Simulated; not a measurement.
# Sb2Na6, HSE06: a self-consistent calculation at fixed positions

Program: an electronic-structure code (development build), plane waves with its own PAW datasets. The cell is a known structure type with other elements put in, at an estimated volume. It was generated, and needn't be a real material.

## Input

Lengths are in Å, energies in eV and positions fractional. Keys for the starting density, mixing and convergence are left out.

```yaml
crystal:
  lattice:
    - [5.074631, 0.0, 0.0]
    - [-2.537316, 4.394761, 0.0]
    - [0.0, 0.0, 8.971443]
  atoms:
    - { symbol: Sb, position: [0.3333, 0.6667, 0.25] }
    - { symbol: Sb, position: [0.6666, 0.3333, 0.75] }
    - { symbol: Na, position: [0.0, 0.0, 0.25] }
    - { symbol: Na, position: [0.0, 0.0, 0.75] }
    - { symbol: Na, position: [0.3333, 0.6667, 0.583] }
    - { symbol: Na, position: [0.6666, 0.3333, 0.083] }
    - { symbol: Na, position: [0.3333, 0.6667, 0.917] }
    - { symbol: Na, position: [0.6667, 0.3334, 0.417] }
kpoints:
  mp_grid: { grid: [3, 3, 1], shift: [0, 0, 0] }
magnetization:
  spin_polarized: false
scf:
  occupations: { method: fermi_dirac }
hamiltonian:
  pseudopotentials: { kind: paw }
  xc: hse06
basis:
  ecutwfc: 420
```

## Result

The hybrid ran on the mesh above. Its free energy and density were then corrected to a 4×4×2 mesh, by adding the change that a PBE run showed between the two meshes.

- Free energy: -21900.4543 eV per cell, -2737.5568 eV per atom (its zero depends on the PAW datasets)
- Valence electrons: 84
- k-points at the start of the run: 5
- Spin: not polarised

Electrons near each atom are the smooth valence density's integral over a sphere (radii in Å: Sb 1.40, Na 1.40). The spheres may overlap, only waves up to 11 Å⁻¹ are summed, and the values aren't ionic charges.

| Atom | Electrons |
|---|---|
| Sb 1 | 13.24 |
| Sb 2 | 13.24 |
| Na 3 | 8.39 |
| Na 4 | 8.39 |
| Na 5 | 8.32 |
| Na 6 | 8.32 |
| Na 7 | 8.32 |
| Na 8 | 8.32 |

Long-wave Fourier components of the smooth valence density, as its integral over the cell times exp(-iG·r), in electrons:

| h k l | d, Å | Re | Im |
|---|---|---|---|
| 0 0 2 | 4.486 | -23.5 | 0.00 |
| 0 1 0 | 4.395 | -11.7 | 0.00 |
| 1 -1 0 | 4.395 | -11.7 | -0.01 |
| 1 0 0 | 4.395 | -11.7 | -0.01 |
| 0 1 1 | 3.947 | 6.34 | 0.00 |
| 0 1 -1 | 3.947 | -6.33 | 0.00 |
| 1 -1 1 | 3.947 | 6.33 | 0.00 |
| 1 -1 -1 | 3.947 | -6.33 | 0.00 |
| 1 0 1 | 3.947 | -6.33 | -0.01 |
| 1 0 -1 | 3.947 | 6.32 | 0.00 |
| 0 1 2 | 3.139 | -11.2 | 0.00 |
| 0 1 -2 | 3.139 | -11.2 | 0.00 |
| 1 -1 2 | 3.139 | -11.2 | 0.00 |
| 1 -1 -2 | 3.139 | -11.2 | 0.00 |

This state isn't known to be the ground state.
